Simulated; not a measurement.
# Cl4Be2C, a composed functional: a self-consistent calculation at fixed positions

Program: an electronic-structure code (development build), plane waves with its own PAW datasets. The cell is a crystal's, with a point defect. It was generated, and needn't be a real material.

## Input

Lengths are in Å, energies in eV and positions fractional. Keys for the starting density, mixing and convergence are left out.

```yaml
crystal:
  lattice:
    - [0.024253, 0.095389, 5.273757]
    - [5.322959, -0.061655, 0.024522]
    - [2.592148, 4.891944, -2.535132]
  atoms:
    - { symbol: Cl, position: [0.084522, 0.128896, 0.200685] }
    - { symbol: Cl, position: [0.882105, 0.917316, 0.75295] }
    - { symbol: Cl, position: [0.347421, 0.335822, 0.768147] }
    - { symbol: Cl, position: [0.588113, 0.656995, 0.242098] }
    - { symbol: Be, position: [0.237613, 0.984842, 0.999691] }
    - { symbol: Be, position: [0.744685, 0.974793, 0.998532] }
    - { symbol: C, position: [0.787845, 0.499612, 0.705159] }
kpoints:
  mp_grid: { grid: [4, 4, 4], shift: [0.5, 0.5, 0.0] }
magnetization:
  spin_polarized: false
scf:
  occupations: { method: fermi_dirac }
  lower_state_search: "off"
hamiltonian:
  pseudopotentials: { kind: paw }
  xc: { exchange: r2scan, correlation: pbe }
basis:
  ecutwfc: 500
```

## Result

- Free energy: -4772.9476 eV per cell, -681.8497 eV per atom (its zero depends on the PAW datasets)
- Energy extrapolated to zero smearing: -4772.9056 eV per cell
- Valence electrons: 36
- k-points at the start of the run: 32
- Spin: not polarised

Electrons near each atom are the smooth valence density's integral over a sphere (radii in Å: Cl 1.28, Be 1.31, C 1.06). The spheres may overlap, only waves up to 11 Å⁻¹ are summed, and the values aren't ionic charges.

| Atom | Electrons |
|---|---|
| Cl 1 | 6.30 |
| Cl 2 | 6.34 |
| Cl 3 | 6.26 |
| Cl 4 | 6.29 |
| Be 5 | 2.42 |
| Be 6 | 2.01 |
| C 7 | 3.10 |

Long-wave Fourier components of the smooth valence density, as its integral over the cell times exp(-iG·r), in electrons:

| h k l | d, Å | Re | Im |
|---|---|---|---|
| 0 0 1 | 4.967 | 3.98 | 3.53 |
| 0 1 0 | 4.737 | 1.50 | -1.25 |
| 1 0 0 | 4.728 | 1.74 | 2.30 |
| 0 1 1 | 4.646 | 6.30 | -2.94 |
| 1 0 -1 | 4.588 | 2.68 | -3.64 |
| 1 1 0 | 3.764 | 0.10 | -3.23 |
| 1 -1 -1 | 3.727 | -2.41 | 1.06 |
| 1 -1 0 | 3.043 | 13.2 | 0.85 |
| 1 1 1 | 3.013 | -10.9 | -1.92 |
| 1 1 -1 | 2.986 | 11.3 | 1.51 |
| 1 -1 -2 | 2.923 | -11.3 | 0.02 |
| 1 0 1 | 2.851 | -0.99 | -0.08 |
| 0 1 -1 | 2.841 | 0.02 | 0.50 |
| 0 1 2 | 2.783 | 0.73 | 0.28 |

This state isn't known to be the ground state.
